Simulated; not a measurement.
# Ir6Hf2B8, a composed functional: a self-consistent calculation at fixed positions

Program: an electronic-structure code (development build), plane waves with its own PAW datasets. The cell is a slab in vacuum. It was generated, and needn't be a real material.

## Input

Lengths are in Å, energies in eV and positions fractional. Keys for the starting density, mixing and convergence are left out.

```yaml
crystal:
  lattice:
    - [7.380963, 0.0, 0.0]
    - [-0.002795, 3.470424, 0.0]
    - [0.0, 0.0, 19.232288]
  atoms:
    - { symbol: Ir, position: [0.263072, 0.237808, 0.043363] }
    - { symbol: Ir, position: [0.687617, 0.773448, 0.263203] }
    - { symbol: Ir, position: [0.369112, 0.26074, 0.229207] }
    - { symbol: Ir, position: [0.176135, 0.811086, 0.31446] }
    - { symbol: Ir, position: [0.78767, 0.248745, 0.082674] }
    - { symbol: Ir, position: [0.057804, 0.785797, 0.127857] }
    - { symbol: Hf, position: [0.500916, 0.793503, 0.122267] }
    - { symbol: Hf, position: [0.985859, 0.311222, 0.232205] }
    - { symbol: B, position: [0.981123, 0.049493, 0.00568] }
    - { symbol: B, position: [0.449672, 0.543429, 0.335037] }
    - { symbol: B, position: [0.220397, 0.275286, 0.136716] }
    - { symbol: B, position: [0.8951, 0.764578, 0.325615] }
    - { symbol: B, position: [0.620964, 0.256827, 0.202898] }
    - { symbol: B, position: [0.249555, 0.781295, 0.204652] }
    - { symbol: B, position: [0.562714, 0.263586, 0.026704] }
    - { symbol: B, position: [0.78116, 0.81455, 0.15531] }
kpoints:
  mp_grid: { grid: [3, 5, 1], shift: [0.5, 0.0, 0.0] }
magnetization:
  spin_polarized: false
scf:
  occupations: { method: fermi_dirac }
  lower_state_search: "off"
hamiltonian:
  pseudopotentials: { kind: paw }
  xc: { exchange: r2scan, correlation: pbe }
basis:
  ecutwfc: 500
```

## Result

- Free energy: -104388.6912 eV per cell, -6524.2932 eV per atom (its zero depends on the PAW datasets)
- Energy extrapolated to zero smearing: -104388.5742 eV per cell
- Valence electrons: 178
- k-points at the start of the run: 8
- Spin: not polarised

Electrons near each atom are the smooth valence density's integral over a sphere (radii in Å: Ir 1.40, Hf 1.40, B 1.15). The spheres may overlap, only waves up to 11 Å⁻¹ are summed, and the values aren't ionic charges.

| Atom | Electrons |
|---|---|
| Ir 1 | 16.27 |
| Ir 2 | 16.50 |
| Ir 3 | 16.94 |
| Ir 4 | 16.18 |
| Ir 5 | 16.44 |
| Ir 6 | 16.72 |
| Hf 7 | 24.34 |
| Hf 8 | 24.25 |
| B 9 | 2.37 |
| B 10 | 2.35 |
| B 11 | 3.89 |
| B 12 | 2.94 |
| B 13 | 3.41 |
| B 14 | 3.74 |
| B 15 | 2.76 |
| B 16 | 3.38 |

Long-wave Fourier components of the smooth valence density, as its integral over the cell times exp(-iG·r), in electrons:

| h k l | d, Å | Re | Im |
|---|---|---|---|
| 0 0 1 | 19.232 | 66.0 | -133 |
| 0 0 2 | 9.616 | -48.0 | -63.0 |
| 1 0 0 | 7.381 | 6.11 | -13.2 |
| 1 0 1 | 6.891 | -13.4 | -9.29 |
| 1 0 -1 | 6.891 | 2.04 | 5.36 |
| 0 0 3 | 6.411 | -11.0 | 2.53 |
| 1 0 2 | 5.855 | -7.16 | 8.31 |
| 1 0 -2 | 5.855 | -14.7 | -8.78 |
| 1 0 3 | 4.840 | 5.38 | 5.35 |
| 1 0 -3 | 4.840 | 6.07 | -23.0 |
| 0 0 4 | 4.808 | 7.95 | -25.6 |
| 1 0 4 | 4.029 | 10.1 | -0.20 |
| 1 0 -4 | 4.029 | 15.6 | -2.41 |
| 0 0 5 | 3.846 | -24.7 | -24.1 |

This state isn't known to be the ground state.
